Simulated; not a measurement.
# K2LiInF6, revPBE0: a self-consistent calculation at fixed positions

Program: an electronic-structure code (development build), plane waves with its own PAW datasets. The cell is a known structure type with other elements put in, at an estimated volume. It was generated, and needn't be a real material.

## Input

Lengths are in Å, energies in eV and positions fractional. Keys for the starting density, mixing and convergence are left out.

```yaml
crystal:
  lattice:
    - [0.0, 4.003363, 4.003363]
    - [4.003363, 0.0, 4.003363]
    - [4.003363, 4.003363, 0.0]
  atoms:
    - { symbol: K, position: [0.25, 0.25, 0.25] }
    - { symbol: K, position: [0.75, 0.75, 0.75] }
    - { symbol: Li, position: [0.5, 0.5, 0.5] }
    - { symbol: In, position: [0.0, 0.0, 0.0] }
    - { symbol: F, position: [0.7689, 0.2311, 0.2311] }
    - { symbol: F, position: [0.2311, 0.7689, 0.2311] }
    - { symbol: F, position: [0.2311, 0.7689, 0.7689] }
    - { symbol: F, position: [0.7689, 0.2311, 0.7689] }
    - { symbol: F, position: [0.2311, 0.2311, 0.7689] }
    - { symbol: F, position: [0.7689, 0.7689, 0.2311] }
kpoints:
  mp_grid: { grid: [2, 2, 2], shift: [0, 0, 0] }
magnetization:
  spin_polarized: false
scf:
  occupations: { method: fermi_dirac }
hamiltonian:
  pseudopotentials: { kind: paw }
  xc: revpbe0
basis:
  ecutwfc: 420
```

## Result

The hybrid ran on the mesh above. Its free energy and density were then corrected to a 4×4×4 mesh, by adding the change that a revPBE run showed between the two meshes.

- Free energy: -13756.9478 eV per cell, -1375.6948 eV per atom (its zero depends on the PAW datasets)
- Valence electrons: 76
- k-points at the start of the run: 3
- Spin: not polarised

Electrons near each atom are the smooth valence density's integral over a sphere (radii in Å: K 1.40, Li 1.40, In 1.40, F 0.96). The spheres may overlap, only waves up to 11 Å⁻¹ are summed, and the values aren't ionic charges.

| Atom | Electrons |
|---|---|
| K 1 | 7.84 |
| K 2 | 7.84 |
| Li 3 | 2.84 |
| In 4 | 13.66 |
| F 5 | 6.87 |
| F 6 | 6.87 |
| F 7 | 6.87 |
| F 8 | 6.87 |
| F 9 | 6.87 |
| F 10 | 6.87 |

Long-wave Fourier components of the smooth valence density, as its integral over the cell times exp(-iG·r), in electrons:

| h k l | d, Å | Re | Im |
|---|---|---|---|
| 0 0 1 | 4.623 | 12.2 | 0.00 |
| 0 1 0 | 4.623 | 12.2 | 0.00 |
| 1 0 0 | 4.623 | 12.2 | 0.00 |
| 1 1 1 | 4.623 | 12.2 | 0.00 |
| 0 1 1 | 4.003 | 11.6 | 0.00 |
| 1 0 1 | 4.003 | 11.6 | 0.00 |
| 1 1 0 | 4.003 | 11.6 | 0.00 |
| 0 1 -1 | 2.831 | 8.38 | 0.00 |
| 1 0 -1 | 2.831 | 8.38 | 0.00 |
| 1 1 2 | 2.831 | 8.38 | 0.00 |
| 1 2 1 | 2.831 | 8.38 | 0.00 |
| 1 -1 0 | 2.831 | 8.38 | 0.00 |
| 2 1 1 | 2.831 | 8.38 | 0.00 |
| 0 1 2 | 2.414 | 3.49 | 0.00 |

This state isn't known to be the ground state.
